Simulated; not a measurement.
# Ca2As4, PBE0: a self-consistent calculation at fixed positions

Program: an electronic-structure code (development build), plane waves with its own PAW datasets. The cell is a known structure type with other elements put in, then strained and with its atoms displaced. It was generated, and needn't be a real material.

## Input

Lengths are in Å, energies in eV and positions fractional. Keys for the starting density, mixing and convergence are left out.

```yaml
crystal:
  lattice:
    - [0.068638, 4.156365, 4.121309]
    - [4.406419, 0.062016, 4.12793]
    - [4.488104, 4.244672, -0.019669]
  atoms:
    - { symbol: Ca, position: [0.162614, 0.095711, 0.064623] }
    - { symbol: Ca, position: [0.94186, 0.857547, 0.849521] }
    - { symbol: As, position: [0.508134, 0.468603, 0.510033] }
    - { symbol: As, position: [0.022714, 0.487637, 0.487779] }
    - { symbol: As, position: [0.539703, 0.472454, 0.966806] }
    - { symbol: As, position: [0.462894, 0.006573, 0.486912] }
kpoints:
  mp_grid: { grid: [2, 2, 2], shift: [0, 0, 0] }
magnetization:
  spin_polarized: false
scf:
  occupations: { method: fermi_dirac, width: 0.1324 }
hamiltonian:
  pseudopotentials: { kind: paw }
  xc: pbe0
basis:
  ecutwfc: 420
```

## Result

The hybrid ran on the mesh above. Its free energy and density were then corrected to a 4×4×4 mesh, by adding the change that a PBE run showed between the two meshes.

- Free energy: -23066.2573 eV per cell, -3844.3762 eV per atom (its zero depends on the PAW datasets)
- Valence electrons: 80
- k-points at the start of the run: 8
- Spin: not polarised

Electrons near each atom are the smooth valence density's integral over a sphere (radii in Å: Ca 1.40, As 1.40). The spheres may overlap, only waves up to 11 Å⁻¹ are summed, and the values aren't ionic charges.

| Atom | Electrons |
|---|---|
| Ca 1 | 8.31 |
| Ca 2 | 8.33 |
| As 3 | 13.79 |
| As 4 | 13.84 |
| As 5 | 13.77 |
| As 6 | 13.84 |

Long-wave Fourier components of the smooth valence density, as its integral over the cell times exp(-iG·r), in electrons:

| h k l | d, Å | Re | Im |
|---|---|---|---|
| 0 0 1 | 4.960 | -14.3 | 4.63 |
| 1 1 1 | 4.928 | 17.1 | 3.54 |
| 0 1 0 | 4.838 | -13.9 | -4.53 |
| 1 0 0 | 4.827 | -13.7 | -4.73 |
| 0 1 1 | 4.411 | 2.58 | -0.67 |
| 1 0 1 | 4.168 | 2.22 | 3.47 |
| 1 1 0 | 4.134 | 1.85 | -1.02 |
| 1 1 2 | 3.084 | -9.70 | -4.61 |
| 1 0 -1 | 3.021 | 10.1 | 2.03 |
| 1 2 1 | 3.012 | -10.4 | -1.23 |
| 1 -1 0 | 2.978 | 8.94 | -12.2 |
| 0 1 -1 | 2.944 | 10.3 | 2.72 |
| 2 1 1 | 2.926 | -8.51 | -2.12 |
| 0 1 2 | 2.659 | -20.7 | -10.0 |

This state isn't known to be the ground state.
